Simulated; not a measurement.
# Lu2Ru4, LDA: a self-consistent calculation at fixed positions

Program: an electronic-structure code (development build), plane waves with its own PAW datasets. The cell is a known structure type with other elements put in, at an estimated volume. It was generated, and needn't be a real material.

## Input

Lengths are in Å, energies in eV and positions fractional. Keys for the starting density, mixing and convergence are left out.

```yaml
crystal:
  lattice:
    - [0.0, 3.795313, 3.795313]
    - [3.795313, 0.0, 3.795313]
    - [3.795313, 3.795313, 0.0]
  atoms:
    - { symbol: Lu, position: [0.0, 0.0, 0.0] }
    - { symbol: Lu, position: [0.25, 0.25, 0.25] }
    - { symbol: Ru, position: [0.625, 0.625, 0.625] }
    - { symbol: Ru, position: [0.125, 0.625, 0.625] }
    - { symbol: Ru, position: [0.625, 0.625, 0.125] }
    - { symbol: Ru, position: [0.625, 0.125, 0.625] }
kpoints:
  mp_grid: { grid: [4, 4, 4], shift: [0.0, 0.0, 0.0] }
magnetization:
  spin_polarized: false
scf:
  occupations: { method: fermi_dirac }
  lower_state_search: "off"
hamiltonian:
  pseudopotentials: { kind: paw }
  xc: lda
basis:
  ecutwfc: 420
```

## Result

- Free energy: -52020.2991 eV per cell, -8670.0498 eV per atom (its zero depends on the PAW datasets)
- Energy extrapolated to zero smearing: -52020.1558 eV per cell
- Valence electrons: 114
- k-points at the start of the run: 8
- Spin: not polarised

Electrons near each atom are the smooth valence density's integral over a sphere (radii in Å: Lu 1.40, Ru 1.40). The spheres may overlap, only waves up to 11 Å⁻¹ are summed, and the values aren't ionic charges.

| Atom | Electrons |
|---|---|
| Lu 1 | 22.92 |
| Lu 2 | 22.92 |
| Ru 3 | 15.18 |
| Ru 4 | 15.18 |
| Ru 5 | 15.18 |
| Ru 6 | 15.18 |

Long-wave Fourier components of the smooth valence density, as the integral over the cell of the density times exp(-iG·r), in electrons:

| h k l | d, Å | Re | Im |
|---|---|---|---|
| 0 0 1 | 4.382 | 2.85 | -2.85 |
| 0 1 0 | 4.382 | 2.85 | -2.85 |
| 1 0 0 | 4.382 | 2.85 | -2.85 |
| 1 1 1 | 4.382 | 2.85 | 2.85 |
| 1 1 2 | 2.684 | 31.9 | 0.00 |
| 1 2 1 | 2.684 | 31.9 | 0.00 |
| 1 -1 0 | 2.684 | 31.9 | 0.00 |
| 2 1 1 | 2.684 | 31.9 | 0.00 |
| 0 1 -1 | 2.684 | 31.9 | 0.00 |
| 1 0 -1 | 2.684 | 31.9 | 0.00 |
| 1 2 2 | 2.289 | 24.2 | -24.2 |
| 2 1 2 | 2.289 | 24.2 | -24.2 |
| 2 2 1 | 2.289 | 24.2 | -24.2 |
| 0 1 2 | 2.289 | 24.2 | 24.2 |

This state isn't known to be the ground state.
